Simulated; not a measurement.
# RhPd2Te2, r2SCAN: a self-consistent calculation at fixed positions

Program: an electronic-structure code (development build), plane waves with its own PAW datasets. The cell is a known structure type with other elements put in, then strained and with its atoms displaced. It was generated, and needn't be a real material.

## Input

Lengths are in Å, energies in eV and positions fractional. Keys for the starting density, mixing and convergence are left out.

```yaml
crystal:
  lattice:
    - [0.077134, 4.66939, -0.011148]
    - [4.497107, 0.077134, 0.04855]
    - [2.230014, 2.386375, -5.318328]
  atoms:
    - { symbol: Rh, position: [0.994114, 0.982425, 0.005913] }
    - { symbol: Pd, position: [0.774333, 0.262038, 0.502207] }
    - { symbol: Pd, position: [0.237601, 0.764028, 0.49615] }
    - { symbol: Te, position: [0.382478, 0.372941, 0.251381] }
    - { symbol: Te, position: [0.641069, 0.61461, 0.757447] }
kpoints:
  mp_grid: { grid: [4, 4, 4], shift: [0.5, 0.5, 0.5] }
magnetization:
  spin_polarized: false
scf:
  occupations: { method: fermi_dirac }
  lower_state_search: "off"
hamiltonian:
  pseudopotentials: { kind: paw }
  xc: r2scan
basis:
  ecutwfc: 500
```

## Result

- Free energy: -34373.9164 eV per cell, -6874.7833 eV per atom (its zero depends on the PAW datasets)
- Energy extrapolated to zero smearing: -34373.8266 eV per cell
- Valence electrons: 85
- k-points at the start of the run: 32
- Spin: not polarised

Electrons near each atom are the smooth valence density's integral over a sphere (radii in Å: Rh 1.40, Pd 1.40, Te 1.40). The spheres may overlap, only waves up to 11 Å⁻¹ are summed, and the values aren't ionic charges.

| Atom | Electrons |
|---|---|
| Rh 1 | 15.77 |
| Pd 2 | 17.37 |
| Pd 3 | 17.38 |
| Te 4 | 14.22 |
| Te 5 | 14.21 |

Long-wave Fourier components of the smooth valence density, as its integral over the cell times exp(-iG·r), in electrons:

| h k l | d, Å | Re | Im |
|---|---|---|---|
| 0 0 1 | 5.336 | -16.0 | -0.72 |
| 1 0 1 | 4.285 | -7.94 | 1.91 |
| 1 0 0 | 4.268 | 0.42 | 1.59 |
| 0 1 0 | 4.175 | -3.64 | 0.79 |
| 0 1 1 | 4.110 | -2.83 | 0.76 |
| 1 1 1 | 3.293 | 6.87 | 2.86 |
| 1 -1 0 | 3.184 | 6.42 | -4.13 |
| 1 0 2 | 2.837 | 25.3 | -1.98 |
| 1 0 -1 | 2.822 | 20.6 | 0.28 |
| 0 1 -1 | 2.819 | 21.4 | 2.35 |
| 1 1 0 | 2.818 | 31.9 | -1.13 |
| 1 1 2 | 2.788 | 32.3 | -1.69 |
| 0 1 2 | 2.760 | 21.4 | 0.21 |
| 1 -1 1 | 2.757 | 32.6 | -0.18 |

This state isn't known to be the ground state.
